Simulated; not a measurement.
# Bi4Cl4S4, a composed functional: a self-consistent calculation at fixed positions

Program: an electronic-structure code (development build), plane waves with its own PAW datasets. The cell is disordered. It was generated, and needn't be a real material.

## Input

Lengths are in Å, energies in eV and positions fractional. Keys for the starting density, mixing and convergence are left out.

```yaml
crystal:
  lattice:
    - [7.173072, -1.071726, 0.256988]
    - [-1.058978, 7.118085, -1.14574]
    - [-0.125347, -1.418538, 6.918509]
  atoms:
    - { symbol: Bi, position: [0.063164, 0.964969, 0.96691] }
    - { symbol: Bi, position: [0.819833, 0.116623, 0.377057] }
    - { symbol: Bi, position: [0.239759, 0.675325, 0.560145] }
    - { symbol: Bi, position: [0.886744, 0.637339, 0.239331] }
    - { symbol: Cl, position: [0.487471, 0.207692, 0.010384] }
    - { symbol: Cl, position: [0.555169, 0.712702, 0.856365] }
    - { symbol: Cl, position: [0.464741, 0.600525, 0.189523] }
    - { symbol: Cl, position: [0.325122, 0.93801, 0.282669] }
    - { symbol: S, position: [0.516807, 0.361604, 0.43578] }
    - { symbol: S, position: [0.835494, 0.519661, 0.723851] }
    - { symbol: S, position: [0.824562, 0.184887, 0.835267] }
    - { symbol: S, position: [0.169601, 0.507871, 0.910775] }
kpoints:
  mp_grid: { grid: [3, 3, 3], shift: [0.5, 0.0, 0.0] }
magnetization:
  spin_polarized: false
scf:
  occupations: { method: fermi_dirac }
  lower_state_search: "off"
hamiltonian:
  pseudopotentials: { kind: paw }
  xc: { exchange: r2scan, correlation: pbe }
basis:
  ecutwfc: 500
```

## Result

- Free energy: -57589.4417 eV per cell, -4799.1201 eV per atom (its zero depends on the PAW datasets)
- Energy extrapolated to zero smearing: -57589.3144 eV per cell
- Valence electrons: 112
- k-points at the start of the run: 14
- Spin: not polarised

Electrons near each atom are the smooth valence density's integral over a sphere (radii in Å: Bi 1.40, Cl 1.28, S 1.32). The spheres may overlap, only waves up to 11 Å⁻¹ are summed, and the values aren't ionic charges.

| Atom | Electrons |
|---|---|
| Bi 1 | 12.52 |
| Bi 2 | 12.51 |
| Bi 3 | 12.47 |
| Bi 4 | 12.51 |
| Cl 5 | 6.14 |
| Cl 6 | 6.14 |
| Cl 7 | 6.18 |
| Cl 8 | 6.17 |
| S 9 | 4.91 |
| S 10 | 4.99 |
| S 11 | 4.95 |
| S 12 | 4.95 |

Long-wave Fourier components of the smooth valence density, as its integral over the cell times exp(-iG·r), in electrons:

| h k l | d, Å | Re | Im |
|---|---|---|---|
| 1 0 0 | 6.925 | 9.32 | 2.04 |
| 0 0 1 | 6.611 | 4.71 | -11.4 |
| 0 1 0 | 6.527 | -2.52 | 13.5 |
| 0 1 -1 | 5.759 | 6.88 | 3.40 |
| 1 -1 0 | 5.658 | -7.87 | -3.69 |
| 1 -1 1 | 4.963 | 8.67 | -13.3 |
| 1 0 -1 | 4.936 | -4.38 | -2.59 |
| 1 0 1 | 4.641 | 10.1 | -0.79 |
| 1 1 0 | 4.173 | 22.7 | 4.77 |
| 1 1 -1 | 4.035 | -10.1 | -10.1 |
| 0 1 1 | 3.998 | 7.68 | -4.33 |
| 1 -1 -1 | 3.845 | 24.5 | -7.09 |
| 2 -1 0 | 3.520 | -2.55 | -0.25 |
| 1 -2 1 | 3.498 | 15.4 | -4.72 |

This state isn't known to be the ground state.
